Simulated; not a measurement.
# Au2Cl2, a composed functional: a self-consistent calculation at fixed positions

Program: an electronic-structure code (development build), plane waves with its own PAW datasets. The cell is disordered. It was generated, and needn't be a real material.

## Input

Lengths are in Å, energies in eV and positions fractional. Keys for the starting density, mixing and convergence are left out.

```yaml
crystal:
  lattice:
    - [4.409477, -0.297946, 0.104027]
    - [0.176388, 4.653891, 0.630369]
    - [-0.407015, -0.588694, 4.929342]
  atoms:
    - { symbol: Au, position: [0.641132, 0.140004, 0.751425] }
    - { symbol: Au, position: [0.148849, 0.624914, 0.62149] }
    - { symbol: Cl, position: [0.778138, 0.638855, 0.10517] }
    - { symbol: Cl, position: [0.254453, 0.111629, 0.243747] }
kpoints:
  mp_grid: { grid: [4, 4, 4], shift: [0.0, 0.0, 0.5] }
magnetization:
  spin_polarized: false
scf:
  occupations: { method: fermi_dirac }
  lower_state_search: "off"
hamiltonian:
  pseudopotentials: { kind: paw }
  xc: { exchange: { slater: 0.45, rpbe: 0.55 }, correlation: pbe }
basis:
  ecutwfc: 420
```

## Result

- Free energy: -28086.8395 eV per cell, -7021.7099 eV per atom (its zero depends on the PAW datasets)
- Energy extrapolated to zero smearing: -28086.8225 eV per cell
- Valence electrons: 52
- k-points at the start of the run: 32
- Spin: not polarised

Electrons near each atom are the smooth valence density's integral over a sphere (radii in Å: Au 1.40, Cl 1.28). The spheres may overlap, only waves up to 11 Å⁻¹ are summed, and the values aren't ionic charges.

| Atom | Electrons |
|---|---|
| Au 1 | 17.44 |
| Au 2 | 17.43 |
| Cl 3 | 5.98 |
| Cl 4 | 5.98 |

Long-wave Fourier components of the smooth valence density, as the integral over the cell of the density times exp(-iG·r), in electrons:

| h k l | d, Å | Re | Im |
|---|---|---|---|
| 0 0 1 | 4.974 | -6.67 | 17.7 |
| 0 1 0 | 4.698 | -0.45 | -0.36 |
| 1 0 0 | 4.414 | 0.15 | -0.54 |
| 0 1 1 | 3.435 | 7.66 | -3.91 |
| 0 1 -1 | 3.396 | 1.80 | -4.70 |
| 1 0 -1 | 3.386 | -0.65 | 13.7 |
| 1 -1 0 | 3.259 | -20.0 | -3.97 |
| 1 0 1 | 3.223 | -9.09 | 7.03 |
| 1 1 0 | 3.176 | -1.48 | 19.5 |
| 1 -1 -1 | 2.783 | 14.3 | 18.4 |
| 1 1 -1 | 2.712 | 17.6 | -15.4 |
| 1 -1 1 | 2.671 | 4.21 | -23.5 |
| 1 1 1 | 2.643 | -23.2 | -2.08 |
| 0 0 2 | 2.487 | -11.2 | -12.2 |

This state isn't known to be the ground state.
